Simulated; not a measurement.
# I2Na2O4H8, PBE: a self-consistent calculation at fixed positions

Program: an electronic-structure code (development build), plane waves with its own PAW datasets. The cell is disordered. It was generated, and needn't be a real material.

## Input

Lengths are in Å, energies in eV and positions fractional. Keys for the starting density, mixing and convergence are left out.

```yaml
crystal:
  lattice:
    - [7.22257, -1.450401, -0.177859]
    - [-1.187711, 6.517686, 0.197723]
    - [-0.898454, -0.357181, 5.537174]
  atoms:
    - { symbol: I, position: [0.732589, 0.209203, 0.097272] }
    - { symbol: I, position: [0.06176, 0.887662, 0.112097] }
    - { symbol: Na, position: [0.326495, 0.801321, 0.668122] }
    - { symbol: Na, position: [0.393371, 0.44437, 0.20352] }
    - { symbol: O, position: [0.665984, 0.25182, 0.610419] }
    - { symbol: O, position: [0.906021, 0.742744, 0.629064] }
    - { symbol: O, position: [0.693573, 0.543079, 0.835186] }
    - { symbol: O, position: [0.889281, 0.020441, 0.451488] }
    - { symbol: H, position: [0.058235, 0.519309, 0.197919] }
    - { symbol: H, position: [0.316793, 0.242372, 0.744943] }
    - { symbol: H, position: [0.083306, 0.085502, 0.738286] }
    - { symbol: H, position: [0.466189, 0.091911, 0.347873] }
    - { symbol: H, position: [0.41356, 0.900596, 0.142648] }
    - { symbol: H, position: [0.668445, 0.827451, 0.958309] }
    - { symbol: H, position: [0.96912, 0.306108, 0.60627] }
    - { symbol: H, position: [0.9029, 0.490037, 0.4603] }
kpoints:
  mp_grid: { grid: [3, 3, 3], shift: [0.0, 0.5, 0.5] }
magnetization:
  spin_polarized: false
scf:
  occupations: { method: fermi_dirac }
  lower_state_search: "off"
hamiltonian:
  pseudopotentials: { kind: paw }
  xc: pbe
basis:
  ecutwfc: 420
```

## Result

- Free energy: -20369.9649 eV per cell, -1273.1228 eV per atom (its zero depends on the PAW datasets)
- Energy extrapolated to zero smearing: -20369.8302 eV per cell
- Valence electrons: 84
- k-points at the start of the run: 14
- Spin: not polarised

Electrons near each atom are the smooth valence density's integral over a sphere (radii in Å: I 1.40, Na 1.40, O 0.95, H 0.66). The spheres may overlap, only waves up to 11 Å⁻¹ are summed, and the values aren't ionic charges.

| Atom | Electrons |
|---|---|
| I 1 | 14.76 |
| I 2 | 14.85 |
| Na 3 | 8.09 |
| Na 4 | 8.08 |
| O 5 | 5.23 |
| O 6 | 5.20 |
| O 7 | 5.19 |
| O 8 | 5.24 |
| H 9 | 0.49 |
| H 10 | 0.50 |
| H 11 | 0.41 |
| H 12 | 0.44 |
| H 13 | 0.50 |
| H 14 | 0.45 |
| H 15 | 0.40 |
| H 16 | 0.41 |

Long-wave Fourier components of the smooth valence density, as its integral over the cell times exp(-iG·r), in electrons:

| h k l | d, Å | Re | Im |
|---|---|---|---|
| 1 0 0 | 6.731 | 7.13 | 13.3 |
| 0 1 0 | 6.141 | 10.4 | -0.32 |
| 1 -1 0 | 5.736 | -4.06 | -14.8 |
| 0 0 1 | 5.527 | 9.87 | -7.23 |
| 1 0 -1 | 4.714 | 3.46 | 7.43 |
| 0 1 -1 | 4.265 | 11.0 | 0.67 |
| 1 -1 -1 | 4.167 | -3.72 | -0.98 |
| 0 1 1 | 3.967 | -9.81 | -8.81 |
| 1 0 1 | 3.934 | -1.70 | -2.41 |
| 1 1 0 | 3.870 | 33.9 | 11.6 |
| 1 -1 1 | 3.816 | 4.58 | -12.0 |
| 2 -1 0 | 3.571 | 11.1 | -18.1 |
| 1 1 -1 | 3.422 | -5.28 | 12.8 |
| 2 0 0 | 3.366 | -6.82 | 4.45 |

This state isn't known to be the ground state.
